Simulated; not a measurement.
# Sr4N8Si4, PBE: a self-consistent calculation at fixed positions

Program: an electronic-structure code (development build), plane waves with its own PAW datasets. The cell matches entry 4343851 of the Crystallography Open Database, at 1.012 times its volume per atom.

## Input

Lengths are in Å, energies in eV and positions fractional. Keys for the starting density, mixing and convergence are left out.

```yaml
crystal:
  lattice:
    - [6.004504, 0.0, 0.0]
    - [0.0, 7.349502, 0.0]
    - [-2.204888, 0.0, 5.066544]
  atoms:
    - { symbol: Sr, position: [0.33876, 0.57382, 0.1755] }
    - { symbol: Sr, position: [0.66124, 0.07382, 0.3245] }
    - { symbol: Sr, position: [0.66124, 0.42618, 0.8245] }
    - { symbol: Sr, position: [0.33876, 0.92618, 0.6755] }
    - { symbol: "N", position: [0.20829, 0.58773, 0.58406] }
    - { symbol: "N", position: [0.79171, 0.08773, 0.91594] }
    - { symbol: "N", position: [0.79171, 0.41227, 0.41594] }
    - { symbol: "N", position: [0.20829, 0.91227, 0.08406] }
    - { symbol: Si, position: [0.1049, 0.1419, 0.0682] }
    - { symbol: Si, position: [0.8951, 0.6419, 0.4318] }
    - { symbol: Si, position: [0.8951, 0.8581, 0.9318] }
    - { symbol: Si, position: [0.1049, 0.3581, 0.5682] }
    - { symbol: "N", position: [0.21543, 0.22439, 0.3862] }
    - { symbol: "N", position: [0.78457, 0.72439, 0.1138] }
    - { symbol: "N", position: [0.78457, 0.77561, 0.6138] }
    - { symbol: "N", position: [0.21543, 0.27561, 0.8862] }
kpoints:
  mp_grid: { grid: [3, 3, 4], shift: [0.5, 0.0, 0.5] }
magnetization:
  spin_polarized: false
scf:
  occupations: { method: gaussian, width: 0.013 }
  lower_state_search: "off"
hamiltonian:
  pseudopotentials: { kind: paw }
  xc: pbe
basis:
  ecutwfc: 420
```

## Result

- Free energy: -19810.6877 eV per cell, -1238.1680 eV per atom (its zero depends on the PAW datasets)
- Energy extrapolated to zero smearing: -19810.6877 eV per cell
- Valence electrons: 96
- k-points at the start of the run: 12
- Spin: not polarised

Electrons near each atom are the smooth valence density's integral over a sphere (radii in Å: Sr 1.40, N 1.02, Si 1.40). The spheres may overlap, only waves up to 11 Å⁻¹ are summed, and the values aren't ionic charges.

| Atom | Electrons |
|---|---|
| Sr 1 | 8.08 |
| Sr 2 | 8.08 |
| Sr 3 | 8.08 |
| Sr 4 | 8.08 |
| N 5 | 5.10 |
| N 6 | 5.10 |
| N 7 | 5.10 |
| N 8 | 5.10 |
| Si 9 | 5.76 |
| Si 10 | 5.76 |
| Si 11 | 5.76 |
| Si 12 | 5.76 |
| N 13 | 5.15 |
| N 14 | 5.15 |
| N 15 | 5.15 |
| N 16 | 5.15 |

Long-wave Fourier components of the smooth valence density, as its integral over the cell times exp(-iG·r), in electrons:

| h k l | d, Å | Re | Im |
|---|---|---|---|
| 1 0 0 | 5.506 | 0.99 | 0.00 |
| 1 1 0 | 4.406 | -1.86 | 0.00 |
| 1 -1 0 | 4.406 | 1.86 | 0.00 |
| 0 1 1 | 4.171 | 4.79 | 0.00 |
| 0 1 -1 | 4.171 | 4.79 | 0.00 |
| 1 1 -1 | 4.021 | 4.63 | 0.00 |
| 1 -1 -1 | 4.021 | 4.63 | 0.00 |
| 0 2 0 | 3.675 | 4.24 | 0.00 |
| 1 2 0 | 3.057 | -7.96 | 0.00 |
| 1 -2 0 | 3.057 | -7.96 | 0.00 |
| 0 2 1 | 2.975 | -11.1 | 0.00 |
| 0 2 -1 | 2.975 | 11.1 | 0.00 |
| 1 2 -1 | 2.919 | -0.22 | 0.00 |
| 1 -2 -1 | 2.919 | 0.22 | 0.00 |

This state isn't known to be the ground state.
